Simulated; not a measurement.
# S4Rb4Mn2, a composed functional: a self-consistent calculation at fixed positions

Program: an electronic-structure code (development build), plane waves with its own PAW datasets. The cell is strained, with displaced atoms. It was generated, and needn't be a real material.

## Input

Lengths are in Å, energies in eV and positions fractional. Keys for the starting density, mixing and convergence are left out.

```yaml
crystal:
  lattice:
    - [-0.006312, -0.010718, 6.38993]
    - [7.218577, 0.011891, -0.007139]
    - [3.623419, 6.684102, -3.20972]
  atoms:
    - { symbol: S, position: [0.924158, 0.297021, 0.793337] }
    - { symbol: S, position: [0.099183, 0.733242, 0.199246] }
    - { symbol: S, position: [0.634209, 0.079937, 0.184448] }
    - { symbol: S, position: [0.377307, 0.910473, 0.784639] }
    - { symbol: Rb, position: [0.172821, 0.191107, 0.296188] }
    - { symbol: Rb, position: [0.820205, 0.832666, 0.68711] }
    - { symbol: Rb, position: [0.366135, 0.471459, 0.717283] }
    - { symbol: Rb, position: [0.661195, 0.500405, 0.29876] }
    - { symbol: Mn, position: [0.229076, 0.020286, 0.98929] }
    - { symbol: Mn, position: [0.72458, 0.965987, 0.024391] }
kpoints:
  mp_grid: { grid: [3, 3, 3], shift: [0.5, 0.0, 0.0] }
magnetization:
  spin_polarized: false
scf:
  occupations: { method: fermi_dirac, width: 0.0418 }
  lower_state_search: "off"
hamiltonian:
  pseudopotentials: { kind: paw }
  xc: { exchange: rpw86, correlation: pbe }
basis:
  ecutwfc: 420
```

## Result

- Free energy: -24732.7322 eV per cell, -2473.2732 eV per atom (its zero depends on the PAW datasets)
- Energy extrapolated to zero smearing: -24732.6959 eV per cell
- Valence electrons: 90
- k-points at the start of the run: 14
- Spin: not polarised

Electrons near each atom are the smooth valence density's integral over a sphere (radii in Å: S 1.32, Rb 1.40, Mn 1.40). The spheres may overlap, only waves up to 11 Å⁻¹ are summed, and the values aren't ionic charges.

| Atom | Electrons |
|---|---|
| S 1 | 5.29 |
| S 2 | 5.28 |
| S 3 | 5.44 |
| S 4 | 5.24 |
| Rb 5 | 7.46 |
| Rb 6 | 7.45 |
| Rb 7 | 7.46 |
| Rb 8 | 7.46 |
| Mn 9 | 14.28 |
| Mn 10 | 14.51 |

Long-wave Fourier components of the smooth valence density, as its integral over the cell times exp(-iG·r), in electrons:

| h k l | d, Å | Re | Im |
|---|---|---|---|
| 0 0 1 | 6.673 | 25.0 | -0.75 |
| 0 1 1 | 6.358 | 24.6 | -0.43 |
| 0 1 0 | 6.340 | 25.5 | -0.09 |
| 1 0 -1 | 5.771 | -3.78 | -0.11 |
| 1 0 0 | 5.756 | -0.86 | 0.38 |
| 1 -1 -1 | 4.789 | 3.16 | 0.01 |
| 1 1 0 | 4.780 | -4.76 | -1.00 |
| 1 -1 -2 | 3.900 | -8.16 | -0.82 |
| 1 1 -1 | 3.886 | -2.43 | -0.39 |
| 1 1 1 | 3.885 | -3.99 | -0.22 |
| 1 -1 0 | 3.882 | 9.17 | 0.56 |
| 0 1 2 | 3.793 | 32.6 | -2.99 |
| 0 1 -1 | 3.782 | 29.5 | 1.77 |
| 1 0 -2 | 3.657 | -7.16 | -0.20 |

This state isn't known to be the ground state.
